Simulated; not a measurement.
# BaDy2CoO5, PBE: a self-consistent calculation at fixed positions

Program: an electronic-structure code (development build), plane waves with its own PAW datasets. The cell is strained, with displaced atoms. It was generated, and needn't be a real material.

## Input

Lengths are in Å, energies in eV and positions fractional. Keys for the starting density, mixing and convergence are left out.

```yaml
crystal:
  lattice:
    - [-0.032413, 5.927988, -0.23936]
    - [3.637231, -0.020992, 0.01729]
    - [1.775901, 3.191165, -6.129819]
  atoms:
    - { symbol: Ba, position: [0.9873, 0.012116, 0.012463] }
    - { symbol: Dy, position: [0.697647, 0.239676, 0.59434] }
    - { symbol: Dy, position: [0.284425, 0.774517, 0.406484] }
    - { symbol: Co, position: [0.485282, 0.529792, 0.004995] }
    - { symbol: O, position: [0.49678, 0.028656, 0.994801] }
    - { symbol: O, position: [0.141204, 0.330502, 0.289977] }
    - { symbol: O, position: [0.574614, 0.377622, 0.311678] }
    - { symbol: O, position: [0.908847, 0.673043, 0.709062] }
    - { symbol: O, position: [0.386116, 0.681699, 0.697724] }
kpoints:
  mp_grid: { grid: [4, 5, 3], shift: [0.5, 0.5, 0.5] }
magnetization:
  spin_polarized: false
scf:
  occupations: { method: fermi_dirac }
  lower_state_search: "off"
hamiltonian:
  pseudopotentials: { kind: paw }
  xc: pbe
basis:
  ecutwfc: 420
```

## Result

- Free energy: -35125.4513 eV per cell, -3902.8279 eV per atom (its zero depends on the PAW datasets)
- Energy extrapolated to zero smearing: -35124.6564 eV per cell
- Valence electrons: 97
- k-points at the start of the run: 30
- Spin: not polarised

Electrons near each atom are the smooth valence density's integral over a sphere (radii in Å: Ba 1.40, Dy 1.40, Co 1.39, O 0.95). The spheres may overlap, only waves up to 11 Å⁻¹ are summed, and the values aren't ionic charges.

| Atom | Electrons |
|---|---|
| Ba 1 | 7.35 |
| Dy 2 | 17.90 |
| Dy 3 | 18.10 |
| Co 4 | 17.25 |
| O 5 | 5.75 |
| O 6 | 5.65 |
| O 7 | 5.62 |
| O 8 | 5.60 |
| O 9 | 5.58 |

Long-wave Fourier components of the smooth valence density, as the integral over the cell of the density times exp(-iG·r), in electrons:

| h k l | d, Å | Re | Im |
|---|---|---|---|
| 0 0 1 | 6.004 | -7.21 | -0.65 |
| 1 0 1 | 5.481 | -24.5 | 0.56 |
| 1 0 0 | 5.145 | -23.8 | -3.93 |
| 0 1 0 | 3.489 | -11.2 | 2.26 |
| 0 1 1 | 3.473 | -3.72 | 2.17 |
| 1 0 2 | 3.445 | 7.39 | 0.58 |
| 1 0 -1 | 3.199 | 8.50 | -0.79 |
| 1 -1 0 | 3.113 | -11.9 | 0.33 |
| 1 1 1 | 3.083 | -14.5 | -1.37 |
| 0 0 2 | 3.002 | 15.2 | -0.74 |
| 2 0 1 | 2.957 | 27.6 | 6.04 |
| 1 -1 1 | 2.821 | 32.2 | 1.05 |
| 1 1 2 | 2.782 | 27.6 | -2.20 |
| 2 0 2 | 2.741 | 5.73 | -0.61 |

This state isn't known to be the ground state. Spin polarisation was switched off, and a magnetic state may lie much lower.
